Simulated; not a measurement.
# GeTbTm3Hg3, a composed functional: a self-consistent calculation at fixed positions

Program: an electronic-structure code (development build), plane waves with its own PAW datasets. The cell is a stack of two films. It was generated, and needn't be a real material.

## Input

Lengths are in Å, energies in eV and positions fractional. Keys for the starting density, mixing and convergence are left out.

```yaml
crystal:
  lattice:
    - [3.534997, 0.102189, -0.027249]
    - [0.102189, 3.73102, 0.085825]
    - [-0.115761, 0.364606, 15.388165]
  atoms:
    - { symbol: Ge, position: [0.587054, 0.209482, 0.167376] }
    - { symbol: Tb, position: [0.097265, 0.711191, 0.054252] }
    - { symbol: Tm, position: [0.200373, 0.522742, 0.292038] }
    - { symbol: Tm, position: [0.200751, 0.556432, 0.545431] }
    - { symbol: Tm, position: [0.222897, 0.518092, 0.78912] }
    - { symbol: Hg, position: [0.713323, 0.012534, 0.421973] }
    - { symbol: Hg, position: [0.697571, 0.02806, 0.672839] }
    - { symbol: Hg, position: [0.689847, 0.02703, 0.923591] }
kpoints:
  mp_grid: { grid: [5, 5, 2], shift: [0.5, 0.0, 0.5] }
magnetization:
  spin_polarized: false
scf:
  occupations: { method: gaussian, width: 0.2219 }
hamiltonian:
  pseudopotentials: { kind: paw }
  xc: { exchange: { slater: 0.33, rpbe: 0.67 }, correlation: pbe }
basis:
  ecutwfc: 420
```

## Result

- Free energy: -93656.2280 eV per cell, -11707.0285 eV per atom (its zero depends on the PAW datasets)
- Energy extrapolated to zero smearing: -93655.4408 eV per cell
- Valence electrons: 162
- k-points at the start of the run: 25
- Spin: not polarised

Electrons near each atom are the smooth valence density's integral over a sphere (radii in Å: Ge 1.40, Tb 1.40, Tm 1.40, Hg 1.40). The spheres may overlap, only waves up to 11 Å⁻¹ are summed, and the values aren't ionic charges.

| Atom | Electrons |
|---|---|
| Ge 1 | 12.92 |
| Tb 2 | 16.96 |
| Tm 3 | 20.91 |
| Tm 4 | 20.86 |
| Tm 5 | 20.86 |
| Hg 6 | 18.65 |
| Hg 7 | 18.70 |
| Hg 8 | 18.68 |

Long-wave Fourier components of the smooth valence density, as its integral over the cell times exp(-iG·r), in electrons:

| h k l | d, Å | Re | Im |
|---|---|---|---|
| 0 0 1 | 15.374 | -6.78 | 5.47 |
| 0 0 2 | 7.687 | -2.10 | 2.34 |
| 0 0 3 | 5.125 | 1.09 | -1.03 |
| 0 0 4 | 3.844 | 7.51 | -8.73 |
| 0 1 0 | 3.723 | -8.59 | 6.97 |
| 0 1 1 | 3.659 | 4.45 | 7.41 |
| 0 1 -1 | 3.580 | 10.7 | -5.26 |
| 1 0 0 | 3.530 | 1.96 | -11.3 |
| 1 0 -1 | 3.454 | 3.98 | 6.15 |
| 1 0 1 | 3.428 | -3.59 | 3.49 |
| 0 1 2 | 3.415 | 21.0 | 18.6 |
| 0 1 -2 | 3.290 | 18.7 | 11.9 |
| 1 0 -2 | 3.229 | 10.9 | 14.3 |
| 1 0 2 | 3.188 | 4.24 | 12.9 |

This state isn't known to be the ground state.
